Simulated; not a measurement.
# Mn2I4, r2SCAN: a self-consistent calculation at fixed positions

Program: an electronic-structure code (development build), plane waves with its own PAW datasets. The cell is disordered. It was generated, and needn't be a real material.

## Input

Lengths are in Å, energies in eV and positions fractional. Keys for the starting density, mixing and convergence are left out.

```yaml
crystal:
  lattice:
    - [5.781206, 0.740541, 0.246495]
    - [0.298419, 6.493246, 1.613615]
    - [-0.818617, -1.124623, 5.634637]
  atoms:
    - { symbol: Mn, position: [0.126231, 0.941962, 0.17641] }
    - { symbol: Mn, position: [0.104079, 0.425501, 0.99074] }
    - { symbol: I, position: [0.580832, 0.11093, 0.924315] }
    - { symbol: I, position: [0.81899, 0.775554, 0.570936] }
    - { symbol: I, position: [0.841862, 0.279073, 0.494606] }
    - { symbol: I, position: [0.580962, 0.623383, 0.0635] }
kpoints:
  mp_grid: { grid: [3, 3, 3], shift: [0.5, 0.0, 0.0] }
magnetization:
  spin_polarized: false
scf:
  occupations: { method: fermi_dirac }
  lower_state_search: "off"
hamiltonian:
  pseudopotentials: { kind: paw }
  xc: r2scan
basis:
  ecutwfc: 500
```

## Result

- Free energy: -37909.5147 eV per cell, -6318.2525 eV per atom (its zero depends on the PAW datasets)
- Energy extrapolated to zero smearing: -37909.3695 eV per cell
- Valence electrons: 98
- k-points at the start of the run: 14
- Spin: not polarised

Electrons near each atom are the smooth valence density's integral over a sphere (radii in Å: Mn 1.40, I 1.40). The spheres may overlap, only waves up to 11 Å⁻¹ are summed, and the values aren't ionic charges.

| Atom | Electrons |
|---|---|
| Mn 1 | 13.63 |
| Mn 2 | 13.63 |
| I 3 | 15.02 |
| I 4 | 15.01 |
| I 5 | 15.00 |
| I 6 | 15.04 |

Long-wave Fourier components of the smooth valence density, as its integral over the cell times exp(-iG·r), in electrons:

| h k l | d, Å | Re | Im |
|---|---|---|---|
| 0 1 0 | 6.578 | 1.04 | -0.39 |
| 0 0 1 | 5.748 | 17.7 | -4.26 |
| 1 0 0 | 5.690 | 8.43 | 21.8 |
| 1 1 0 | 4.758 | -3.34 | -4.96 |
| 0 1 1 | 4.470 | 0.58 | -3.16 |
| 1 0 -1 | 4.342 | -6.59 | -15.5 |
| 0 1 -1 | 4.199 | -10.4 | 0.33 |
| 1 -1 0 | 3.958 | 0.00 | 2.16 |
| 1 0 1 | 3.800 | -29.0 | -25.6 |
| 1 1 -1 | 3.789 | 10.1 | 19.4 |
| 1 1 1 | 3.553 | -23.3 | -15.9 |
| 1 -1 -1 | 3.479 | 4.08 | 13.4 |
| 0 2 0 | 3.289 | -3.92 | 1.59 |
| 1 2 0 | 3.106 | 13.2 | 7.68 |

This state isn't known to be the ground state.
